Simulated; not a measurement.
# Ru6Sb6K2, PBE: a self-consistent calculation at fixed positions

Program: an electronic-structure code (development build), plane waves with its own PAW datasets. The cell is a known structure type with other elements put in, then strained and with its atoms displaced. It was generated, and needn't be a real material.

## Input

Lengths are in Å, energies in eV and positions fractional. Keys for the starting density, mixing and convergence are left out.

```yaml
crystal:
  lattice:
    - [4.589402, -0.031364, -0.009457]
    - [-0.051531, 7.522313, -0.115277]
    - [-0.018809, -0.139538, 9.33371]
  atoms:
    - { symbol: Ru, position: [0.254188, 0.247572, 0.092323] }
    - { symbol: Ru, position: [0.736019, 0.748268, 0.933487] }
    - { symbol: Ru, position: [0.234584, 0.510363, 0.570342] }
    - { symbol: Ru, position: [0.236915, 0.927608, 0.593476] }
    - { symbol: Ru, position: [0.751856, 0.458809, 0.420516] }
    - { symbol: Ru, position: [0.767493, 0.073405, 0.419201] }
    - { symbol: Sb, position: [0.23052, 0.247299, 0.400731] }
    - { symbol: Sb, position: [0.738283, 0.750949, 0.601321] }
    - { symbol: Sb, position: [0.203316, 0.551513, 0.885045] }
    - { symbol: Sb, position: [0.216678, 0.940873, 0.899395] }
    - { symbol: Sb, position: [0.696231, 0.423662, 0.121809] }
    - { symbol: Sb, position: [0.77433, 0.045905, 0.141176] }
    - { symbol: K, position: [0.276067, 0.771303, 0.270787] }
    - { symbol: K, position: [0.765661, 0.295975, 0.759369] }
kpoints:
  mp_grid: { grid: [4, 3, 2], shift: [0.0, 0.5, 0.5] }
magnetization:
  spin_polarized: false
scf:
  occupations: { method: fermi_dirac }
  lower_state_search: "off"
hamiltonian:
  pseudopotentials: { kind: paw }
  xc: pbe
basis:
  ecutwfc: 420
```

## Result

- Free energy: -77250.2640 eV per cell, -5517.8760 eV per atom (its zero depends on the PAW datasets)
- Energy extrapolated to zero smearing: -77250.0168 eV per cell
- Valence electrons: 204
- k-points at the start of the run: 12
- Spin: not polarised

Electrons near each atom are the smooth valence density's integral over a sphere (radii in Å: Ru 1.40, Sb 1.40, K 1.40). The spheres may overlap, only waves up to 11 Å⁻¹ are summed, and the values aren't ionic charges.

| Atom | Electrons |
|---|---|
| Ru 1 | 15.20 |
| Ru 2 | 15.06 |
| Ru 3 | 15.05 |
| Ru 4 | 14.94 |
| Ru 5 | 15.04 |
| Ru 6 | 15.11 |
| Sb 7 | 13.34 |
| Sb 8 | 13.16 |
| Sb 9 | 13.13 |
| Sb 10 | 13.13 |
| Sb 11 | 13.23 |
| Sb 12 | 13.20 |
| K 13 | 7.90 |
| K 14 | 7.91 |

Long-wave Fourier components of the smooth valence density, as its integral over the cell times exp(-iG·r), in electrons:

| h k l | d, Å | Re | Im |
|---|---|---|---|
| 0 0 1 | 9.330 | -8.74 | -4.73 |
| 0 1 0 | 7.519 | -2.59 | -3.49 |
| 0 1 -1 | 5.943 | 37.4 | 7.30 |
| 0 1 1 | 5.770 | -31.8 | -1.93 |
| 0 0 2 | 4.665 | 37.5 | -0.23 |
| 1 0 0 | 4.589 | 6.22 | 0.04 |
| 1 0 -1 | 4.125 | -17.6 | -5.43 |
| 1 0 1 | 4.111 | 13.4 | 4.86 |
| 0 1 -2 | 4.019 | -0.97 | 5.60 |
| 1 -1 0 | 3.941 | 8.42 | -0.05 |
| 0 1 2 | 3.911 | -6.50 | 0.47 |
| 1 1 0 | 3.893 | 0.22 | -3.09 |
| 0 2 0 | 3.760 | 11.3 | 11.8 |
| 1 -1 1 | 3.647 | 10.3 | -9.04 |

This state isn't known to be the ground state.
